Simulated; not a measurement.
# Pt2Cu6Ti9Ag3, r2SCAN: a self-consistent calculation at fixed positions

Program: an electronic-structure code (development build), plane waves with its own PAW datasets. The cell is a stack of two films. It was generated, and needn't be a real material.

## Input

Lengths are in Å, energies in eV and positions fractional. Keys for the starting density, mixing and convergence are left out.

```yaml
crystal:
  lattice:
    - [3.927937, -0.048816, 0.002229]
    - [0.047351, -3.84859, 0.042613]
    - [0.011903, -0.234599, 20.938651]
  atoms:
    - { symbol: Pt, position: [0.372132, 0.836713, 0.03932] }
    - { symbol: Pt, position: [0.360118, 0.812888, 0.19757] }
    - { symbol: Cu, position: [0.89705, 0.328827, 0.045563] }
    - { symbol: Cu, position: [0.866178, 0.30642, 0.201399] }
    - { symbol: Cu, position: [0.853093, 0.819804, 0.116957] }
    - { symbol: Cu, position: [0.853056, 0.778661, 0.282565] }
    - { symbol: Cu, position: [0.364387, 0.266467, 0.123724] }
    - { symbol: Cu, position: [0.366377, 0.271235, 0.284075] }
    - { symbol: Ti, position: [0.29907, 0.671803, 0.496137] }
    - { symbol: Ti, position: [0.32895, 0.653435, 0.71393] }
    - { symbol: Ti, position: [0.318141, 0.646028, 0.926596] }
    - { symbol: Ti, position: [0.851307, 0.65496, 0.387617] }
    - { symbol: Ti, position: [0.804275, 0.617082, 0.601221] }
    - { symbol: Ti, position: [0.80081, 0.667868, 0.81641] }
    - { symbol: Ag, position: [0.304986, 0.17675, 0.390507] }
    - { symbol: Ag, position: [0.300216, 0.142219, 0.60401] }
    - { symbol: Ag, position: [0.286439, 0.172341, 0.822495] }
    - { symbol: Ti, position: [0.859449, 0.153591, 0.496604] }
    - { symbol: Ti, position: [0.796544, 0.142377, 0.712215] }
    - { symbol: Ti, position: [0.803146, 0.149787, 0.930152] }
kpoints:
  mp_grid: { grid: [5, 5, 1], shift: [0.0, 0.0, 0.0] }
magnetization:
  spin_polarized: false
scf:
  occupations: { method: fermi_dirac }
  lower_state_search: "off"
hamiltonian:
  pseudopotentials: { kind: paw }
  xc: r2scan
basis:
  ecutwfc: 500
```

## Result

- Free energy: -110208.5641 eV per cell, -5510.4282 eV per atom (its zero depends on the PAW datasets)
- Energy extrapolated to zero smearing: -110208.2023 eV per cell
- Valence electrons: 315
- k-points at the start of the run: 13
- Spin: not polarised

Electrons near each atom are the smooth valence density's integral over a sphere (radii in Å: Pt 1.40, Cu 1.40, Ti 1.40, Ag 1.40). The spheres may overlap, only waves up to 11 Å⁻¹ are summed, and the values aren't ionic charges.

| Atom | Electrons |
|---|---|
| Pt 1 | 17.10 |
| Pt 2 | 17.21 |
| Cu 3 | 18.67 |
| Cu 4 | 18.74 |
| Cu 5 | 18.91 |
| Cu 6 | 18.68 |
| Cu 7 | 19.04 |
| Cu 8 | 18.71 |
| Ti 9 | 10.97 |
| Ti 10 | 10.90 |
| Ti 11 | 10.97 |
| Ti 12 | 10.89 |
| Ti 13 | 10.83 |
| Ti 14 | 10.84 |
| Ag 15 | 18.42 |
| Ag 16 | 18.37 |
| Ag 17 | 18.37 |
| Ti 18 | 10.96 |
| Ti 19 | 10.91 |
| Ti 20 | 10.82 |

Long-wave Fourier components of the smooth valence density, as its integral over the cell times exp(-iG·r), in electrons:

| h k l | d, Å | Re | Im |
|---|---|---|---|
| 0 0 1 | 20.935 | 23.7 | -48.0 |
| 0 0 2 | 10.467 | -18.6 | -29.0 |
| 0 0 3 | 6.978 | -12.3 | -5.28 |
| 0 0 4 | 5.234 | -10.7 | -20.4 |
| 0 0 5 | 4.187 | 2.78 | -15.4 |
| 1 0 0 | 3.927 | 2.35 | -16.0 |
| 1 0 1 | 3.860 | 8.58 | 4.34 |
| 1 0 -1 | 3.859 | -5.67 | 15.3 |
| 0 1 0 | 3.847 | 12.8 | -23.5 |
| 0 1 1 | 3.799 | -1.90 | 2.31 |
| 0 1 -1 | 3.769 | 1.33 | 1.80 |
| 1 0 2 | 3.678 | 14.7 | -4.98 |
| 1 0 -2 | 3.676 | -2.71 | -0.79 |
| 0 1 2 | 3.637 | 0.24 | -1.13 |

This state isn't known to be the ground state.
